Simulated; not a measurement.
# H2AsK, r2SCAN: a self-consistent calculation at fixed positions

Program: an electronic-structure code (development build), plane waves with its own PAW datasets. The system is an isolated atom, molecule or cluster in a periodic box.

## Input

Lengths are in Å, energies in eV and positions fractional. Keys for the starting density, mixing and convergence are left out.

```yaml
crystal:
  lattice:
    - [10.844626, 0.0, 0.0]
    - [0.0, 9.548666, 0.0]
    - [0.0, 0.0, 12.390052]
  atoms:
    - { symbol: H, position: [0.386889247, 0.439398469, 0.437159422] }
    - { symbol: As, position: [0.497498359, 0.560601531, 0.402107884] }
    - { symbol: H, position: [0.613110753, 0.47189645, 0.338632095] }
    - { symbol: K, position: [0.409387178, 0.489924559, 0.661367905] }
kpoints:
  mp_grid: { grid: [1, 1, 1], shift: [0.0, 0.0, 0.0] }
magnetization:
  spin_polarized: false
scf:
  occupations: { method: fermi_dirac }
  lower_state_search: "off"
hamiltonian:
  pseudopotentials: { kind: paw }
  xc: r2scan
basis:
  ecutwfc: 500
```

## Result

- Free energy: -6437.5946 eV per cell, -1609.3987 eV per atom (its zero depends on the PAW datasets)
- Energy extrapolated to zero smearing: -6437.5941 eV per cell
- Valence electrons: 26
- k-points at the start of the run: 1
- Spin: not polarised

Electrons near each atom are the smooth valence density's integral over a sphere (radii in Å: H 0.66, As 1.40, K 1.40). The spheres may overlap, only waves up to 11 Å⁻¹ are summed, and the values aren't ionic charges.

| Atom | Electrons |
|---|---|
| H 1 | 0.61 |
| As 2 | 13.96 |
| H 3 | 0.60 |
| K 4 | 7.78 |

Long-wave Fourier components of the smooth valence density, as its integral over the cell times exp(-iG·r), in electrons:

| h k l | d, Å | Re | Im |
|---|---|---|---|
| 0 0 1 | 12.390 | -18.1 | -3.10 |
| 1 0 0 | 10.845 | -23.2 | -4.49 |
| 0 1 0 | 9.549 | -23.4 | 4.41 |
| 1 0 1 | 8.160 | 19.9 | 6.27 |
| 1 0 -1 | 8.160 | 12.8 | -1.11 |
| 0 1 1 | 7.563 | 19.4 | -1.32 |
| 0 1 -1 | 7.563 | 13.1 | -5.94 |
| 1 1 0 | 7.167 | 20.6 | -0.25 |
| 1 -1 0 | 7.167 | 21.2 | 8.67 |
| 1 1 1 | 6.204 | -20.9 | -1.98 |
| 1 1 -1 | 6.204 | -8.00 | 4.47 |
| 1 -1 1 | 6.204 | -15.3 | -8.66 |
| 1 -1 -1 | 6.204 | -14.5 | -3.44 |
| 0 0 2 | 6.195 | 1.79 | 7.67 |

This state isn't known to be the ground state.
